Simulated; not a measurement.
# Ca2Mg4As4, PBE: a self-consistent calculation at fixed positions

Program: an electronic-structure code (development build), plane waves with its own PAW datasets. The cell is strained, with displaced atoms. It was generated, and needn't be a real material.

## Input

Lengths are in Å, energies in eV and positions fractional. Keys for the starting density, mixing and convergence are left out.

```yaml
crystal:
  lattice:
    - [6.359548, 3.801427, 0.120814]
    - [-2.14844, 3.850946, 0.021879]
    - [0.081268, 0.088425, 6.925144]
  atoms:
    - { symbol: Ca, position: [0.955556, 0.989165, 0.960479] }
    - { symbol: Ca, position: [0.508636, 0.499783, 0.996359] }
    - { symbol: Mg, position: [0.187803, 0.525231, 0.626319] }
    - { symbol: Mg, position: [0.664099, 0.013485, 0.590885] }
    - { symbol: Mg, position: [0.342236, 0.025476, 0.356153] }
    - { symbol: Mg, position: [0.817922, 0.516401, 0.377807] }
    - { symbol: As, position: [0.138507, 0.481471, 0.249636] }
    - { symbol: As, position: [0.679579, 0.00208, 0.239442] }
    - { symbol: As, position: [0.349145, 0.017554, 0.730541] }
    - { symbol: As, position: [0.831716, 0.474989, 0.777152] }
kpoints:
  mp_grid: { grid: [3, 4, 3], shift: [0.0, 0.0, 0.0] }
magnetization:
  spin_polarized: false
scf:
  occupations: { method: gaussian, width: 0.0744 }
  lower_state_search: "off"
hamiltonian:
  pseudopotentials: { kind: paw }
  xc: pbe
basis:
  ecutwfc: 420
```

## Result

- Free energy: -30761.3259 eV per cell, -3076.1326 eV per atom (its zero depends on the PAW datasets)
- Energy extrapolated to zero smearing: -30761.3259 eV per cell
- Valence electrons: 120
- k-points at the start of the run: 19
- Spin: not polarised

Electrons near each atom are the smooth valence density's integral over a sphere (radii in Å: Ca 1.40, Mg 1.40, As 1.40). The spheres may overlap, only waves up to 11 Å⁻¹ are summed, and the values aren't ionic charges.

| Atom | Electrons |
|---|---|
| Ca 1 | 8.55 |
| Ca 2 | 8.44 |
| Mg 3 | 9.02 |
| Mg 4 | 9.16 |
| Mg 5 | 9.05 |
| Mg 6 | 9.10 |
| As 7 | 14.17 |
| As 8 | 14.34 |
| As 9 | 14.26 |
| As 10 | 14.26 |

Long-wave Fourier components of the smooth valence density, as the integral over the cell of the density times exp(-iG·r), in electrons:

| h k l | d, Å | Re | Im |
|---|---|---|---|
| 1 0 0 | 7.403 | -1.00 | 5.67 |
| 0 0 1 | 6.922 | -7.64 | -0.04 |
| 1 0 1 | 5.140 | 4.89 | 3.42 |
| 1 0 -1 | 4.976 | 0.95 | 5.95 |
| 0 1 0 | 4.408 | 0.21 | -4.31 |
| 1 1 0 | 3.837 | -26.8 | 3.02 |
| 1 -1 0 | 3.739 | -25.5 | 0.42 |
| 0 1 1 | 3.734 | -2.63 | -0.23 |
| 0 1 -1 | 3.702 | -3.66 | 0.56 |
| 2 0 0 | 3.701 | -24.0 | 3.91 |
| 0 0 2 | 3.461 | -30.0 | 3.32 |
| 1 1 1 | 3.393 | 39.2 | 5.59 |
| 1 1 -1 | 3.321 | 3.95 | -7.60 |
| 2 0 1 | 3.309 | -0.72 | 4.37 |

This state isn't known to be the ground state.
